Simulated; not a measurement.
# Y2O2Br2, LDA: a self-consistent calculation at fixed positions

Program: an electronic-structure code (development build), plane waves with its own PAW datasets. The cell is a known structure type with other elements put in, at an estimated volume. It was generated, and needn't be a real material.

## Input

Lengths are in Å, energies in eV and positions fractional. Keys for the starting density, mixing and convergence are left out.

```yaml
crystal:
  lattice:
    - [3.961162, 0.0, 0.0]
    - [0.0, 3.961162, 0.0]
    - [0.0, 0.0, 6.695307]
  atoms:
    - { symbol: "Y", position: [0.0, 0.5, 0.18] }
    - { symbol: "Y", position: [0.5, 0.0, 0.82] }
    - { symbol: O, position: [0.0, 0.0, 0.0] }
    - { symbol: O, position: [0.5, 0.5, 0.0] }
    - { symbol: Br, position: [0.0, 0.5, 0.64] }
    - { symbol: Br, position: [0.5, 0.0, 0.36] }
kpoints:
  mp_grid: { grid: [5, 5, 3], shift: [0.0, 0.0, 0.5] }
magnetization:
  spin_polarized: false
scf:
  occupations: { method: cold, width: 0.2454 }
  lower_state_search: "off"
hamiltonian:
  pseudopotentials: { kind: paw }
  xc: lda
basis:
  ecutwfc: 420
```

## Result

- Free energy: -14001.8383 eV per cell, -2333.6397 eV per atom (its zero depends on the PAW datasets)
- Energy extrapolated to zero smearing: -14001.8383 eV per cell
- Valence electrons: 48
- k-points at the start of the run: 12
- Spin: not polarised

Electrons near each atom are the smooth valence density's integral over a sphere (radii in Å: Y 1.40, O 0.95, Br 1.40). The spheres may overlap, only waves up to 11 Å⁻¹ are summed, and the values aren't ionic charges.

| Atom | Electrons |
|---|---|
| Y 1 | 8.91 |
| Y 2 | 8.91 |
| O 3 | 5.67 |
| O 4 | 5.67 |
| Br 5 | 6.18 |
| Br 6 | 6.18 |

Long-wave Fourier components of the smooth valence density, as its integral over the cell times exp(-iG·r), in electrons:

| h k l | d, Å | Re | Im |
|---|---|---|---|
| 0 0 1 | 6.695 | 11.9 | 0.00 |
| 0 1 1 | 3.409 | 0.00 | 5.36 |
| 0 1 -1 | 3.409 | 0.00 | -5.36 |
| 1 0 1 | 3.409 | 0.00 | -5.36 |
| 1 0 -1 | 3.409 | 0.00 | 5.36 |
| 0 0 2 | 3.348 | 1.02 | 0.00 |
| 1 1 0 | 2.801 | -6.02 | 0.00 |
| 1 -1 0 | 2.801 | -6.02 | 0.00 |
| 1 1 1 | 2.584 | 7.10 | 0.00 |
| 1 1 -1 | 2.584 | 7.10 | 0.00 |
| 1 -1 1 | 2.584 | 7.10 | 0.00 |
| 1 -1 -1 | 2.584 | 7.10 | 0.00 |
| 0 1 2 | 2.557 | 0.00 | 10.6 |
| 0 1 -2 | 2.557 | 0.00 | -10.6 |

This state isn't known to be the ground state.
